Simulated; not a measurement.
# Te2Cu3O6Br2, r2SCAN: a self-consistent calculation at fixed positions

Program: an electronic-structure code (development build), plane waves with its own PAW datasets. The cell is strained, with displaced atoms. It was generated, and needn't be a real material.

## Input

Lengths are in Å, energies in eV and positions fractional. Keys for the starting density, mixing and convergence are left out.

```yaml
crystal:
  lattice:
    - [-8.187248, -0.018376, 0.044128]
    - [-1.421354, -3.142983, 4.435061]
    - [-1.407285, 3.115108, 4.419788]
  atoms:
    - { symbol: Te, position: [0.762183, 0.670346, 0.660309] }
    - { symbol: Te, position: [0.239054, 0.338161, 0.334521] }
    - { symbol: Cu, position: [0.644371, 0.083172, 0.087197] }
    - { symbol: Cu, position: [0.35407, 0.910661, 0.92291] }
    - { symbol: O, position: [0.62863, 0.385411, 0.772972] }
    - { symbol: O, position: [0.363637, 0.225562, 0.624888] }
    - { symbol: O, position: [0.372333, 0.606196, 0.223108] }
    - { symbol: O, position: [0.638862, 0.768966, 0.384774] }
    - { symbol: Cu, position: [0.499627, 0.506325, 0.499868] }
    - { symbol: O, position: [0.374187, 0.133358, 0.146446] }
    - { symbol: O, position: [0.626156, 0.863251, 0.864673] }
    - { symbol: Br, position: [0.861076, 0.212992, 0.212507] }
    - { symbol: Br, position: [0.144602, 0.784391, 0.783694] }
kpoints:
  mp_grid: { grid: [3, 4, 4], shift: [0.0, 0.5, 0.0] }
magnetization:
  spin_polarized: false
scf:
  occupations: { method: fermi_dirac, width: 0.0413 }
  lower_state_search: "off"
hamiltonian:
  pseudopotentials: { kind: paw }
  xc: r2scan
basis:
  ecutwfc: 500
```

## Result

- Free energy: -42875.2224 eV per cell, -3298.0940 eV per atom (its zero depends on the PAW datasets)
- Energy extrapolated to zero smearing: -42875.2143 eV per cell
- Valence electrons: 139
- k-points at the start of the run: 24
- Spin: not polarised

Electrons near each atom are the smooth valence density's integral over a sphere (radii in Å: Te 1.40, Cu 1.40, O 0.95, Br 1.40). The spheres may overlap, only waves up to 11 Å⁻¹ are summed, and the values aren't ionic charges.

| Atom | Electrons |
|---|---|
| Te 1 | 14.62 |
| Te 2 | 14.67 |
| Cu 3 | 18.81 |
| Cu 4 | 18.85 |
| O 5 | 5.72 |
| O 6 | 5.73 |
| O 7 | 5.79 |
| O 8 | 5.79 |
| Cu 9 | 19.11 |
| O 10 | 5.78 |
| O 11 | 5.76 |
| Br 12 | 6.10 |
| Br 13 | 6.11 |

Long-wave Fourier components of the smooth valence density, as its integral over the cell times exp(-iG·r), in electrons:

| h k l | d, Å | Re | Im |
|---|---|---|---|
| 1 0 0 | 7.785 | -54.0 | -0.20 |
| 0 1 0 | 5.119 | 2.12 | 1.45 |
| 0 0 1 | 5.096 | 2.46 | -1.10 |
| 1 1 0 | 4.686 | -9.32 | -0.07 |
| 1 0 1 | 4.656 | -9.67 | -0.24 |
| 1 1 1 | 4.485 | 13.3 | 0.42 |
| 0 1 1 | 4.420 | 22.7 | -0.71 |
| 1 -1 0 | 3.960 | 7.54 | 1.45 |
| 1 0 -1 | 3.956 | 6.14 | -1.32 |
| 2 0 0 | 3.893 | -17.8 | 0.26 |
| 2 1 1 | 3.509 | -5.03 | -1.03 |
| 1 -1 -1 | 3.416 | -81.0 | -0.51 |
| 2 1 0 | 3.411 | -12.6 | -0.57 |
| 2 0 1 | 3.395 | -10.8 | 0.32 |

This state isn't known to be the ground state.
